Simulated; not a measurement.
# S8Cr4K, a composed functional +U: a self-consistent calculation at fixed positions

Program: an electronic-structure code (development build), plane waves with its own PAW datasets. The cell is a crystal's, with a point defect. It was generated, and needn't be a real material.

## Input

Lengths are in Å, energies in eV and positions fractional. Keys for the starting density, mixing and convergence are left out.

```yaml
crystal:
  lattice:
    - [-0.033591, 3.422781, -0.000348]
    - [8.817834, -1.798252, 0.11785]
    - [2.054523, -0.020524, -8.282037]
  atoms:
    - { symbol: S, position: [0.229107, 0.477691, 0.871459] }
    - { symbol: S, position: [0.714783, 0.530071, 0.129891] }
    - { symbol: Cr, position: [0.985915, 0.999004, 0.983585] }
    - { symbol: Cr, position: [0.225949, 0.586013, 0.330197] }
    - { symbol: Cr, position: [0.787776, 0.425026, 0.631451] }
    - { symbol: S, position: [0.618903, 0.149861, 0.856876] }
    - { symbol: S, position: [0.427824, 0.852367, 0.154055] }
    - { symbol: Cr, position: [0.613965, 0.326591, 0.020206] }
    - { symbol: K, position: [0.447259, 0.035875, 0.508295] }
    - { symbol: S, position: [0.175305, 0.355807, 0.496133] }
    - { symbol: S, position: [0.85354, 0.632296, 0.505851] }
    - { symbol: S, position: [0.007195, 0.158742, 0.173746] }
    - { symbol: S, position: [0.918654, 0.817997, 0.865879] }
kpoints:
  mp_grid: { grid: [5, 2, 2], shift: [0.0, 0.5, 0.5] }
magnetization:
  spin_polarized: false
scf:
  occupations: { method: fermi_dirac }
  lower_state_search: "off"
hamiltonian:
  pseudopotentials: { kind: paw }
  xc:
    exchange: { pbe: { weight: 1.0, kappa: 1.282, mu: 0.1723 } }
    correlation: pbe
  hubbard:
    projectors: all-electron-ortho-atomic
    sites: [{ species: Cr, l: d, u: 3.03, j: 0.85 }]
total_charge: -1
basis:
  ecutwfc: 420
```

## Result

- Free energy: -22124.2184 eV per cell, -1701.8630 eV per atom (its zero depends on the PAW datasets)
- Energy extrapolated to zero smearing: -22123.9935 eV per cell
- Valence electrons: 114
- k-points at the start of the run: 10
- Spin: not polarised

Electrons near each atom are the smooth valence density's integral over a sphere (radii in Å: S 1.32, Cr 1.40, K 1.40). The spheres may overlap, only waves up to 11 Å⁻¹ are summed, and the values aren't ionic charges.

| Atom | Electrons |
|---|---|
| S 1 | 5.35 |
| S 2 | 5.33 |
| Cr 3 | 14.06 |
| Cr 4 | 13.69 |
| Cr 5 | 14.27 |
| S 6 | 5.56 |
| S 7 | 5.32 |
| Cr 8 | 13.78 |
| K 9 | 7.84 |
| S 10 | 5.72 |
| S 11 | 5.92 |
| S 12 | 5.38 |
| S 13 | 5.31 |

Eigenvalues of the Hubbard occupation matrices (for one spin):

- Cr 3 3d: 0.41 0.47 0.49 0.51 0.68
- Cr 4 3d: 0.35 0.42 0.47 0.63 0.73
- Cr 5 3d: 0.38 0.47 0.50 0.63 0.67
- Cr 8 3d: 0.37 0.43 0.45 0.60 0.71

Long-wave Fourier components of the smooth valence density, as its integral over the cell times exp(-iG·r), in electrons:

| h k l | d, Å | Re | Im |
|---|---|---|---|
| 0 1 0 | 8.569 | -14.2 | -12.3 |
| 0 0 1 | 8.309 | 12.0 | -2.74 |
| 0 1 1 | 6.787 | 27.3 | -4.76 |
| 0 1 -1 | 5.384 | 8.98 | -9.46 |
| 0 2 0 | 4.285 | 22.0 | 4.72 |
| 0 2 1 | 4.220 | -20.2 | 12.7 |
| 0 0 2 | 4.154 | 23.3 | -2.04 |
| 0 1 2 | 4.125 | -0.77 | -7.83 |
| 0 2 -1 | 3.498 | 8.55 | 7.79 |
| 0 1 -2 | 3.443 | 20.2 | -16.1 |
| 0 2 2 | 3.394 | 22.4 | 10.8 |
| 1 -1 0 | 3.368 | -8.46 | -10.2 |
| 1 0 0 | 3.344 | 4.91 | 7.19 |
| 1 -1 -1 | 3.172 | 5.57 | -4.71 |

This state isn't known to be the ground state.
